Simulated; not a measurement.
# Tl3AsS3, Hartree-Fock: a self-consistent calculation at fixed positions

Program: an electronic-structure code (development build), plane waves with its own PAW datasets. The cell matches entry 9011432 of the Crystallography Open Database, at 0.972 times its volume per atom.

## Input

Lengths are in Å, energies in eV and positions fractional. Keys for the starting density, mixing and convergence are left out.

```yaml
crystal:
  lattice:
    - [5.939604, 0.0, 0.0]
    - [-1.624217, 5.71321, 0.0]
    - [-1.624217, -2.150329, 5.293099]
  atoms:
    - { symbol: Tl, position: [0.9957, 0.9957, 0.6088] }
    - { symbol: Tl, position: [0.6088, 0.9957, 0.9957] }
    - { symbol: Tl, position: [0.9957, 0.6088, 0.9957] }
    - { symbol: As, position: [0.4458, 0.4458, 0.4458] }
    - { symbol: S, position: [0.431, 0.431, 0.067] }
    - { symbol: S, position: [0.067, 0.431, 0.431] }
    - { symbol: S, position: [0.431, 0.067, 0.431] }
kpoints:
  mp_grid: { grid: [2, 2, 2], shift: [0, 0, 0] }
magnetization:
  spin_polarized: false
scf:
  occupations: { method: gaussian, width: 0.0277 }
hamiltonian:
  pseudopotentials: { kind: paw }
  xc: hf
basis:
  ecutwfc: 420
```

## Result

The hybrid ran on the mesh above. Its free energy and density were then corrected to a 4×4×4 mesh, by adding the change that a PBE run showed between the two meshes.

- Free energy: -41415.9144 eV per cell, -5916.5592 eV per atom (its zero depends on the PAW datasets)
- Valence electrons: 72
- k-points at the start of the run: 4
- Spin: not polarised

Electrons near each atom are the smooth valence density's integral over a sphere (radii in Å: Tl 1.40, As 1.40, S 1.32). The spheres may overlap, only waves up to 11 Å⁻¹ are summed, and the values aren't ionic charges.

| Atom | Electrons |
|---|---|
| Tl 1 | 11.15 |
| Tl 2 | 11.15 |
| Tl 3 | 11.15 |
| As 4 | 14.31 |
| S 5 | 5.46 |
| S 6 | 5.46 |
| S 7 | 5.46 |

Long-wave Fourier components of the smooth valence density, as its integral over the cell times exp(-iG·r), in electrons:

| h k l | d, Å | Re | Im |
|---|---|---|---|
| 0 1 0 | 5.293 | -3.77 | -3.00 |
| 1 0 0 | 5.293 | -3.77 | -3.00 |
| 0 0 1 | 5.293 | -3.77 | -3.00 |
| 1 -1 0 | 4.739 | 6.00 | 0.00 |
| 0 1 -1 | 4.739 | 6.00 | 0.00 |
| 1 0 -1 | 4.739 | 6.00 | 0.00 |
| 1 1 -1 | 3.531 | -21.5 | 1.65 |
| 1 -1 1 | 3.531 | -21.5 | 1.65 |
| 1 -1 -1 | 3.531 | -21.5 | -1.65 |
| 0 1 1 | 3.190 | -0.48 | 17.9 |
| 1 1 0 | 3.190 | -0.48 | 17.9 |
| 1 0 1 | 3.190 | -0.48 | 17.9 |
| 0 2 -1 | 2.832 | -8.45 | -10.1 |
| 1 -2 0 | 2.832 | -8.45 | 10.1 |

This state isn't known to be the ground state.
